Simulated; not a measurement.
# CdZn, r2SCAN: a self-consistent calculation at fixed positions

Program: an electronic-structure code (development build), plane waves with its own PAW datasets. The cell is a known structure type with other elements put in, at an estimated volume. It was generated, and needn't be a real material.

## Input

Lengths are in Å, energies in eV and positions fractional. Keys for the starting density, mixing and convergence are left out.

```yaml
crystal:
  lattice:
    - [3.413932, 0.0, 0.0]
    - [0.0, 3.413932, 0.0]
    - [0.0, 0.0, 3.413932]
  atoms:
    - { symbol: Cd, position: [0.0, 0.0, 0.0] }
    - { symbol: Zn, position: [0.5, 0.5, 0.5] }
kpoints:
  mp_grid: { grid: [5, 5, 5], shift: [0.0, 0.0, 0.0] }
magnetization:
  spin_polarized: false
scf:
  occupations: { method: fermi_dirac }
  lower_state_search: "off"
hamiltonian:
  pseudopotentials: { kind: paw }
  xc: r2scan
basis:
  ecutwfc: 500
```

## Result

- Free energy: -11593.5725 eV per cell, -5796.7862 eV per atom (its zero depends on the PAW datasets)
- Energy extrapolated to zero smearing: -11593.5681 eV per cell
- Valence electrons: 32
- k-points at the start of the run: 10
- Spin: not polarised

Electrons near each atom are the smooth valence density's integral over a sphere (radii in Å: Cd 1.40, Zn 1.40). The spheres may overlap, only waves up to 11 Å⁻¹ are summed, and the values aren't ionic charges.

| Atom | Electrons |
|---|---|
| Cd 1 | 18.64 |
| Zn 2 | 11.07 |

Long-wave Fourier components of the smooth valence density, as its integral over the cell times exp(-iG·r), in electrons:

| h k l | d, Å | Re | Im |
|---|---|---|---|
| 0 0 1 | 3.414 | 5.55 | 0.00 |
| 0 1 0 | 3.414 | 5.55 | 0.00 |
| 1 0 0 | 3.414 | 5.55 | 0.00 |
| 0 1 1 | 2.414 | 18.7 | 0.00 |
| 0 1 -1 | 2.414 | 18.7 | 0.00 |
| 1 0 1 | 2.414 | 18.7 | 0.00 |
| 1 0 -1 | 2.414 | 18.7 | 0.00 |
| 1 1 0 | 2.414 | 18.7 | 0.00 |
| 1 -1 0 | 2.414 | 18.7 | 0.00 |
| 1 1 1 | 1.971 | 2.77 | 0.00 |
| 1 1 -1 | 1.971 | 2.77 | 0.00 |
| 1 -1 1 | 1.971 | 2.77 | 0.00 |
| 1 -1 -1 | 1.971 | 2.77 | 0.00 |
| 0 0 2 | 1.707 | 13.0 | 0.00 |

This state isn't known to be the ground state.
